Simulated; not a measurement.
# CH3, CAM-B3LYP: a self-consistent calculation at fixed positions

Program: an electronic-structure code (development build), plane waves with its own PAW datasets. The system is an isolated atom, molecule or cluster in a periodic box.

## Input

Lengths are in Å, energies in eV and positions fractional. Keys for the starting density, mixing and convergence are left out.

```yaml
crystal:
  lattice:
    - [9.145341, 0.0, 0.0]
    - [0.0, 9.01819, 0.0]
    - [0.0, 0.0, 9.020829]
  atoms:
    - { symbol: C, position: [0.476465574, 0.547168875, 0.516350004], spin: 1.0 }
    - { symbol: H, position: [0.457032528, 0.445091337, 0.584197223] }
    - { symbol: H, position: [0.590629952, 0.554908663, 0.49481354] }
    - { symbol: H, position: [0.409370048, 0.553583969, 0.415802777] }
kpoints:
  mp_grid: { grid: [1, 1, 1], shift: [0, 0, 0] }
magnetization:
  spin_polarized: true
scf:
  occupations: { method: fermi_dirac }
hamiltonian:
  pseudopotentials: { kind: paw }
  xc: cam_b3lyp
basis:
  ecutwfc: 420
```

## Result

- Free energy: -298.1382 eV per cell, -74.5346 eV per atom (its zero depends on the PAW datasets)
- Valence electrons: 7
- k-points at the start of the run: 1
- Spin: collinear
- Total spin moment of the cell: about 1.0 μB

Electrons near each atom are the smooth valence density's integral over a sphere (radii in Å: C 1.06, H 0.66). The spheres may overlap, only waves up to 11 Å⁻¹ are summed, and the values aren't ionic charges. The spin moments are the program's own, from other spheres that don't overlap.

| Atom | Electrons | Spin moment, μB |
|---|---|---|
| C 1 | 4.17 | 0.17 |
| H 2 | 0.83 | 0.00 |
| H 3 | 0.90 | 0.00 |
| H 4 | 0.86 | 0.00 |

Long-wave Fourier components of the smooth valence density, as its integral over the cell times exp(-iG·r), in electrons:

| h k l | d, Å | Re | Im |
|---|---|---|---|
| 1 0 0 | 9.145 | -6.26 | -0.82 |
| 0 0 1 | 9.021 | -6.34 | 0.39 |
| 0 1 0 | 9.018 | -6.26 | 1.46 |
| 1 0 1 | 6.422 | 5.64 | 0.28 |
| 1 0 -1 | 6.422 | 5.71 | 1.09 |
| 1 1 0 | 6.421 | 5.69 | -0.54 |
| 1 -1 0 | 6.421 | 5.52 | 2.02 |
| 0 1 1 | 6.378 | 5.83 | -1.71 |
| 0 1 -1 | 6.378 | 5.51 | -1.01 |
| 1 1 1 | 5.231 | -5.26 | 0.87 |
| 1 1 -1 | 5.231 | -5.05 | 0.30 |
| 1 -1 1 | 5.231 | -4.86 | -1.37 |
| 1 -1 -1 | 5.231 | -5.19 | -2.26 |
| 2 0 0 | 4.573 | 4.46 | 1.34 |

This state isn't known to be the ground state.
